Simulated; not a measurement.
# H8Ni2Cl4, a composed functional: a self-consistent calculation at fixed positions

Program: an electronic-structure code (development build), plane waves with its own PAW datasets. The cell is disordered. It was generated, and needn't be a real material.

## Input

Lengths are in Å, energies in eV and positions fractional. Keys for the starting density, mixing and convergence are left out.

```yaml
crystal:
  lattice:
    - [5.101802, -0.490945, 1.384627]
    - [0.200972, 6.169404, 0.399776]
    - [-0.000343, -0.837087, 6.461508]
  atoms:
    - { symbol: H, position: [0.03334, 0.447666, 0.418843] }
    - { symbol: H, position: [0.341355, 0.621481, 0.31159] }
    - { symbol: Ni, position: [0.162503, 0.344997, 0.764567] }
    - { symbol: H, position: [0.698106, 0.516909, 0.375216] }
    - { symbol: H, position: [0.275972, 0.713881, 0.628459] }
    - { symbol: H, position: [0.407831, 0.368403, 0.375808] }
    - { symbol: H, position: [0.605776, 0.797613, 0.16276] }
    - { symbol: H, position: [0.005479, 0.529017, 0.157704] }
    - { symbol: H, position: [0.489183, 0.9804, 0.67338] }
    - { symbol: Ni, position: [0.845299, 0.144758, 0.224353] }
    - { symbol: Cl, position: [0.257472, 0.813235, 0.980679] }
    - { symbol: Cl, position: [0.275321, 0.985805, 0.405436] }
    - { symbol: Cl, position: [0.819956, 0.734763, 0.641306] }
    - { symbol: Cl, position: [0.590588, 0.456962, 0.996474] }
kpoints:
  mp_grid: { grid: [4, 3, 3], shift: [0.0, 0.5, 0.5] }
magnetization:
  spin_polarized: false
scf:
  occupations: { method: fermi_dirac }
  lower_state_search: "off"
hamiltonian:
  pseudopotentials: { kind: paw }
  xc: { exchange: { slater: 0.83, rpw86: 0.17 }, correlation: pbesol }
basis:
  ecutwfc: 420
```

## Result

- Free energy: -15806.0809 eV per cell, -1129.0058 eV per atom (its zero depends on the PAW datasets)
- Energy extrapolated to zero smearing: -15805.9071 eV per cell
- Valence electrons: 72
- k-points at the start of the run: 19
- Spin: not polarised

Electrons near each atom are the smooth valence density's integral over a sphere (radii in Å: H 0.66, Ni 1.38, Cl 1.28). The spheres may overlap, only waves up to 11 Å⁻¹ are summed, and the values aren't ionic charges.

| Atom | Electrons |
|---|---|
| H 1 | 0.40 |
| H 2 | 0.39 |
| Ni 3 | 16.73 |
| H 4 | 0.38 |
| H 5 | 0.36 |
| H 6 | 0.40 |
| H 7 | 0.38 |
| H 8 | 0.39 |
| H 9 | 0.36 |
| Ni 10 | 16.75 |
| Cl 11 | 5.96 |
| Cl 12 | 5.96 |
| Cl 13 | 5.99 |
| Cl 14 | 5.99 |

Long-wave Fourier components of the smooth valence density, as its integral over the cell times exp(-iG·r), in electrons:

| h k l | d, Å | Re | Im |
|---|---|---|---|
| 0 0 1 | 6.263 | 5.07 | -0.15 |
| 0 1 0 | 6.170 | -0.07 | -14.8 |
| 1 0 0 | 5.109 | 12.7 | -4.14 |
| 1 0 1 | 4.612 | 18.1 | 1.91 |
| 0 1 -1 | 4.520 | -1.40 | 15.4 |
| 0 1 1 | 4.281 | -8.06 | -21.4 |
| 1 -1 0 | 3.990 | 1.82 | 17.0 |
| 1 1 0 | 3.882 | 2.86 | -4.82 |
| 1 -1 1 | 3.815 | -2.01 | 16.6 |
| 1 1 1 | 3.584 | 7.97 | -31.0 |
| 1 0 -1 | 3.523 | -21.4 | -0.26 |
| 0 0 2 | 3.132 | -19.7 | -1.03 |
| 0 2 0 | 3.085 | -6.79 | 4.17 |
| 1 1 -1 | 3.074 | 11.8 | 28.3 |

This state isn't known to be the ground state.
